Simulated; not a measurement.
# GaCo2Hf, a composed functional: a self-consistent calculation at fixed positions

Program: an electronic-structure code (development build), plane waves with its own PAW datasets. The cell is a known structure type with other elements put in, at an estimated volume. It was generated, and needn't be a real material.

## Input

Lengths are in Å, energies in eV and positions fractional. Keys for the starting density, mixing and convergence are left out.

```yaml
crystal:
  lattice:
    - [0.0, 3.056204, 3.056204]
    - [3.056204, 0.0, 3.056204]
    - [3.056204, 3.056204, 0.0]
  atoms:
    - { symbol: Ga, position: [0.0, 0.0, 0.0] }
    - { symbol: Co, position: [0.25, 0.25, 0.25] }
    - { symbol: Co, position: [0.75, 0.75, 0.75] }
    - { symbol: Hf, position: [0.5, 0.5, 0.5] }
kpoints:
  mp_grid: { grid: [5, 5, 5], shift: [0.0, 0.0, 0.0] }
magnetization:
  spin_polarized: false
scf:
  occupations: { method: fermi_dirac, width: 0.0274 }
  lower_state_search: "off"
hamiltonian:
  pseudopotentials: { kind: paw }
  xc: { exchange: r2scan, correlation: pbe }
basis:
  ecutwfc: 500
```

## Result

- Free energy: -29783.5732 eV per cell, -7445.8933 eV per atom (its zero depends on the PAW datasets)
- Energy extrapolated to zero smearing: -29783.5663 eV per cell
- Valence electrons: 73
- k-points at the start of the run: 10
- Spin: not polarised

Electrons near each atom are the smooth valence density's integral over a sphere (radii in Å: Ga 1.40, Co 1.39, Hf 1.40). The spheres may overlap, only waves up to 11 Å⁻¹ are summed, and the values aren't ionic charges.

| Atom | Electrons |
|---|---|
| Ga 1 | 12.26 |
| Co 2 | 16.81 |
| Co 3 | 16.81 |
| Hf 4 | 24.20 |

Long-wave Fourier components of the smooth valence density, as its integral over the cell times exp(-iG·r), in electrons:

| h k l | d, Å | Re | Im |
|---|---|---|---|
| 0 0 1 | 3.529 | -9.27 | 0.00 |
| 0 1 0 | 3.529 | -9.27 | 0.00 |
| 1 0 0 | 3.529 | -9.27 | 0.00 |
| 1 1 1 | 3.529 | -9.27 | 0.00 |
| 0 1 1 | 3.056 | 1.24 | 0.00 |
| 1 0 1 | 3.056 | 1.24 | 0.00 |
| 1 1 0 | 3.056 | 1.24 | 0.00 |
| 0 1 -1 | 2.161 | 40.9 | 0.00 |
| 1 0 -1 | 2.161 | 40.9 | 0.00 |
| 1 1 2 | 2.161 | 40.9 | 0.00 |
| 1 2 1 | 2.161 | 40.9 | 0.00 |
| 1 -1 0 | 2.161 | 40.9 | 0.00 |
| 2 1 1 | 2.161 | 40.9 | 0.00 |
| 0 1 2 | 1.843 | -4.47 | 0.00 |

This state isn't known to be the ground state.
